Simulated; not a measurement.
# Au2EuSi2, r2SCAN: a self-consistent calculation at fixed positions

Program: an electronic-structure code (development build), plane waves with its own PAW datasets. The cell matches entry 1510396 of the Crystallography Open Database, at 0.984 times its volume per atom.

## Input

Lengths are in Å, energies in eV and positions fractional. Keys for the starting density, mixing and convergence are left out.

```yaml
crystal:
  lattice:
    - [-2.16402019, 2.16402019, 5.02717006]
    - [2.16402019, -2.16402019, 5.02717006]
    - [2.16402019, 2.16402019, -5.02717006]
  atoms:
    - { symbol: Au, position: [0.75, 0.25, 0.5] }
    - { symbol: Au, position: [0.25, 0.75, 0.5] }
    - { symbol: Eu, position: [0.0, 0.0, 0.0] }
    - { symbol: Si, position: [0.39, 0.39, 0.0] }
    - { symbol: Si, position: [0.61, 0.61, 0.0] }
kpoints:
  mp_grid: { grid: [5, 5, 6], shift: [0.0, 0.0, 0.5] }
magnetization:
  spin_polarized: false
scf:
  occupations: { method: fermi_dirac }
  lower_state_search: standard
hamiltonian:
  pseudopotentials: { kind: paw }
  xc: r2scan
basis:
  ecutwfc: 500
```

## Result

- Free energy: -36381.0012 eV per cell, -7276.2002 eV per atom (its zero depends on the PAW datasets)
- Energy extrapolated to zero smearing: -36380.9408 eV per cell
- Valence electrons: 63
- k-points at the start of the run: 45
- Spin: not polarised

Electrons near each atom are the smooth valence density's integral over a sphere (radii in Å: Au 1.40, Eu 1.40, Si 1.40). The spheres may overlap, only waves up to 11 Å⁻¹ are summed, and the values aren't ionic charges.

| Atom | Electrons |
|---|---|
| Au 1 | 18.03 |
| Au 2 | 18.03 |
| Eu 3 | 14.69 |
| Si 4 | 3.62 |
| Si 5 | 3.62 |

Long-wave Fourier components of the smooth valence density, as its integral over the cell times exp(-iG·r), in electrons:

| h k l | d, Å | Re | Im |
|---|---|---|---|
| 1 1 -1 | 5.027 | -17.3 | 0.00 |
| 0 1 0 | 3.975 | 8.81 | 0.00 |
| 0 1 -1 | 3.975 | 8.81 | 0.00 |
| 1 0 0 | 3.975 | 8.81 | 0.00 |
| 1 0 -1 | 3.975 | 8.81 | 0.00 |
| 0 0 1 | 3.060 | -11.9 | 0.00 |
| 1 -1 0 | 3.060 | -11.9 | 0.00 |
| 2 1 -2 | 2.650 | 9.06 | 0.00 |
| 1 2 -2 | 2.650 | 9.06 | 0.00 |
| 1 2 -1 | 2.650 | 9.06 | 0.00 |
| 2 1 -1 | 2.650 | 9.06 | 0.00 |
| 2 0 -1 | 2.614 | 29.1 | 0.00 |
| 0 2 -1 | 2.614 | 29.1 | 0.00 |
| 1 1 0 | 2.614 | 29.1 | 0.00 |

This state isn't known to be the ground state.
